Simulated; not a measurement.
# PdRb2Cl6, PBE: a self-consistent calculation at fixed positions

Program: an electronic-structure code (development build), plane waves with its own PAW datasets. The cell is strained, with displaced atoms. It was generated, and needn't be a real material.

## Input

Lengths are in Å, energies in eV and positions fractional. Keys for the starting density, mixing and convergence are left out.

```yaml
crystal:
  lattice:
    - [-0.123, 4.939523, 5.200209]
    - [4.791531, -0.108325, 5.185534]
    - [4.662906, 4.796224, 0.020299]
  atoms:
    - { symbol: Pd, position: [0.001065, 0.003607, 0.0076], spin: 1.0 }
    - { symbol: Rb, position: [0.251945, 0.242284, 0.252809] }
    - { symbol: Rb, position: [0.74931, 0.753804, 0.757595] }
    - { symbol: Cl, position: [0.757899, 0.243696, 0.24212] }
    - { symbol: Cl, position: [0.23636, 0.759348, 0.241343] }
    - { symbol: Cl, position: [0.238136, 0.759472, 0.759775] }
    - { symbol: Cl, position: [0.756947, 0.22976, 0.760676] }
    - { symbol: Cl, position: [0.250196, 0.240174, 0.748427] }
    - { symbol: Cl, position: [0.765252, 0.748388, 0.236629] }
kpoints:
  mp_grid: { grid: [3, 3, 3], shift: [0.0, 0.0, 0.5] }
magnetization:
  spin_polarized: true
scf:
  occupations: { method: fermi_dirac }
hamiltonian:
  pseudopotentials: { kind: paw }
  xc: pbe
basis:
  ecutwfc: 420
```

## Result

- Free energy: -19994.7483 eV per cell, -2221.6387 eV per atom (its zero depends on the PAW datasets)
- Energy extrapolated to zero smearing: -19994.7377 eV per cell
- Valence electrons: 78
- k-points at the start of the run: 14
- Spin: collinear, with every site's spin moment under 0.01 μB

Electrons near each atom are the smooth valence density's integral over a sphere (radii in Å: Pd 1.40, Rb 1.40, Cl 1.28). The spheres may overlap, only waves up to 11 Å⁻¹ are summed, and the values aren't ionic charges.

| Atom | Electrons |
|---|---|
| Pd 1 | 17.28 |
| Rb 2 | 7.45 |
| Rb 3 | 7.45 |
| Cl 4 | 6.22 |
| Cl 5 | 6.20 |
| Cl 6 | 6.18 |
| Cl 7 | 6.16 |
| Cl 8 | 6.12 |
| Cl 9 | 6.11 |

Long-wave Fourier components of the smooth valence density, as the integral over the cell of the density times exp(-iG·r), in electrons:

| h k l | d, Å | Re | Im |
|---|---|---|---|
| 1 0 0 | 5.836 | 17.6 | -0.10 |
| 0 1 0 | 5.814 | 18.2 | -0.30 |
| 1 1 1 | 5.634 | 16.2 | -1.11 |
| 0 0 1 | 5.604 | 17.5 | -0.70 |
| 1 1 0 | 5.183 | 13.1 | 0.23 |
| 1 0 1 | 4.917 | 12.9 | -0.45 |
| 0 1 1 | 4.784 | 12.7 | 0.57 |
| 2 1 1 | 3.579 | 14.3 | -1.78 |
| 0 1 -1 | 3.555 | 14.3 | 0.49 |
| 1 -1 0 | 3.521 | 14.2 | -0.74 |
| 1 2 1 | 3.518 | 14.0 | -1.19 |
| 1 0 -1 | 3.513 | 14.2 | 1.70 |
| 1 1 2 | 3.343 | 13.5 | -1.72 |
| 2 1 0 | 3.107 | 11.5 | -0.32 |

This state isn't known to be the ground state.
